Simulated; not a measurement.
# Co2Bi2Ca, r2SCAN: a self-consistent calculation at fixed positions

Program: an electronic-structure code (development build), plane waves with its own PAW datasets. The cell is a known structure type with other elements put in, then strained and with its atoms displaced. It was generated, and needn't be a real material.

## Input

Lengths are in Å, energies in eV and positions fractional. Keys for the starting density, mixing and convergence are left out.

```yaml
crystal:
  lattice:
    - [2.148985, 3.933473, -0.026249]
    - [-2.215663, 3.97197, -0.026925]
    - [0.001098, -0.049847, 7.093867]
  atoms:
    - { symbol: Co, position: [0.338958, 0.301595, 0.61508] }
    - { symbol: Co, position: [0.57777, 0.689726, 0.355291] }
    - { symbol: Bi, position: [0.432176, 0.319582, 0.242968] }
    - { symbol: Bi, position: [0.732375, 0.63623, 0.780724] }
    - { symbol: Ca, position: [0.026357, 0.979238, 0.973517] }
kpoints:
  mp_grid: { grid: [5, 5, 3], shift: [0.0, 0.0, 0.0] }
magnetization:
  spin_polarized: false
scf:
  occupations: { method: fermi_dirac }
  lower_state_search: "off"
hamiltonian:
  pseudopotentials: { kind: paw }
  xc: r2scan
basis:
  ecutwfc: 500
```

## Result

- Free energy: -36903.2949 eV per cell, -7380.6590 eV per atom (its zero depends on the PAW datasets)
- Energy extrapolated to zero smearing: -36903.1877 eV per cell
- Valence electrons: 74
- k-points at the start of the run: 38
- Spin: not polarised

Electrons near each atom are the smooth valence density's integral over a sphere (radii in Å: Co 1.39, Bi 1.40, Ca 1.40). The spheres may overlap, only waves up to 11 Å⁻¹ are summed, and the values aren't ionic charges.

| Atom | Electrons |
|---|---|
| Co 1 | 16.26 |
| Co 2 | 16.51 |
| Bi 3 | 13.14 |
| Bi 4 | 13.05 |
| Ca 5 | 8.57 |

Long-wave Fourier components of the smooth valence density, as its integral over the cell times exp(-iG·r), in electrons:

| h k l | d, Å | Re | Im |
|---|---|---|---|
| 0 0 1 | 7.093 | -10.2 | -0.82 |
| 1 1 0 | 3.952 | -10.4 | -0.75 |
| 0 1 0 | 3.849 | -13.7 | -0.87 |
| 1 0 0 | 3.793 | -23.2 | -0.69 |
| 0 0 2 | 3.547 | -13.6 | 4.47 |
| 1 1 -1 | 3.473 | 14.0 | 8.99 |
| 1 1 1 | 3.432 | 10.3 | -10.3 |
| 0 1 -1 | 3.393 | 7.53 | 3.46 |
| 0 1 1 | 3.373 | 14.2 | 3.73 |
| 1 0 -1 | 3.354 | 17.5 | -7.52 |
| 1 0 1 | 3.336 | 18.0 | 17.8 |
| 1 1 -2 | 2.658 | -14.6 | -4.38 |
| 1 1 2 | 2.622 | 31.0 | 7.80 |
| 0 1 -2 | 2.617 | 36.3 | -1.74 |

This state isn't known to be the ground state.
